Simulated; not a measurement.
# Sr6Pt4, a composed functional: a self-consistent calculation at fixed positions

Program: an electronic-structure code (development build), plane waves with its own PAW datasets. The cell is a known structure type with other elements put in, at an estimated volume, with no exact symmetry. It was generated, and needn't be a real material.

## Input

Lengths are in Å, energies in eV and positions fractional. Keys for the starting density, mixing and convergence are left out.

```yaml
crystal:
  lattice:
    - [2.37698163, 4.08709967, 0.02310523]
    - [-2.27661391, 4.02915154, 0.11962445]
    - [-0.28862433, 0.24641708, 13.51142569]
  atoms:
    - { symbol: Sr, position: [0.007387, 0.015048, 0.248368] }
    - { symbol: Sr, position: [0.011058, 0.002204, 0.744956] }
    - { symbol: Pt, position: [0.350342, 0.317546, 0.139866] }
    - { symbol: Pt, position: [0.668804, 0.665192, 0.644868] }
    - { symbol: Pt, position: [0.33787, 0.316182, 0.356714] }
    - { symbol: Pt, position: [0.671535, 0.673329, 0.860403] }
    - { symbol: Sr, position: [0.349406, 0.346154, 0.931487] }
    - { symbol: Sr, position: [0.675249, 0.659226, 0.431392] }
    - { symbol: Sr, position: [0.32984, 0.34051, 0.567098] }
    - { symbol: Sr, position: [0.676728, 0.652995, 0.066985] }
kpoints:
  mp_grid: { grid: [5, 5, 2], shift: [0.0, 0.5, 0.5] }
magnetization:
  spin_polarized: false
scf:
  occupations: { method: fermi_dirac }
  lower_state_search: "off"
hamiltonian:
  pseudopotentials: { kind: paw }
  xc: { exchange: b88, correlation: pbe }
basis:
  ecutwfc: 420
```

## Result

- Free energy: -71602.7287 eV per cell, -7160.2729 eV per atom (its zero depends on the PAW datasets)
- Energy extrapolated to zero smearing: -71602.6703 eV per cell
- Valence electrons: 132
- k-points at the start of the run: 25
- Spin: not polarised

Electrons near each atom are the smooth valence density's integral over a sphere (radii in Å: Sr 1.40, Pt 1.40). The spheres may overlap, only waves up to 11 Å⁻¹ are summed, and the values aren't ionic charges.

| Atom | Electrons |
|---|---|
| Sr 1 | 8.17 |
| Sr 2 | 8.18 |
| Pt 3 | 17.13 |
| Pt 4 | 17.12 |
| Pt 5 | 17.12 |
| Pt 6 | 17.12 |
| Sr 7 | 8.32 |
| Sr 8 | 8.30 |
| Sr 9 | 8.30 |
| Sr 10 | 8.32 |

Long-wave Fourier components of the smooth valence density, as its integral over the cell times exp(-iG·r), in electrons:

| h k l | d, Å | Re | Im |
|---|---|---|---|
| 0 0 1 | 13.496 | 0.55 | 0.09 |
| 0 0 2 | 6.748 | -8.34 | -0.40 |
| 0 0 3 | 4.499 | 1.53 | -0.30 |
| 1 0 0 | 4.080 | -28.2 | 1.19 |
| 1 1 0 | 4.055 | -27.9 | -0.88 |
| 0 1 0 | 3.989 | -25.5 | -1.76 |
| 1 0 -1 | 3.926 | 25.3 | -0.12 |
| 1 1 1 | 3.923 | 26.6 | 1.25 |
| 1 0 1 | 3.885 | -27.9 | 2.08 |
| 0 1 1 | 3.884 | -29.6 | -1.26 |
| 1 1 -1 | 3.845 | -25.1 | 0.42 |
| 0 1 -1 | 3.770 | 28.3 | 1.95 |
| 1 1 2 | 3.533 | -12.0 | 0.01 |
| 1 0 -2 | 3.521 | -12.6 | 0.63 |

This state isn't known to be the ground state.
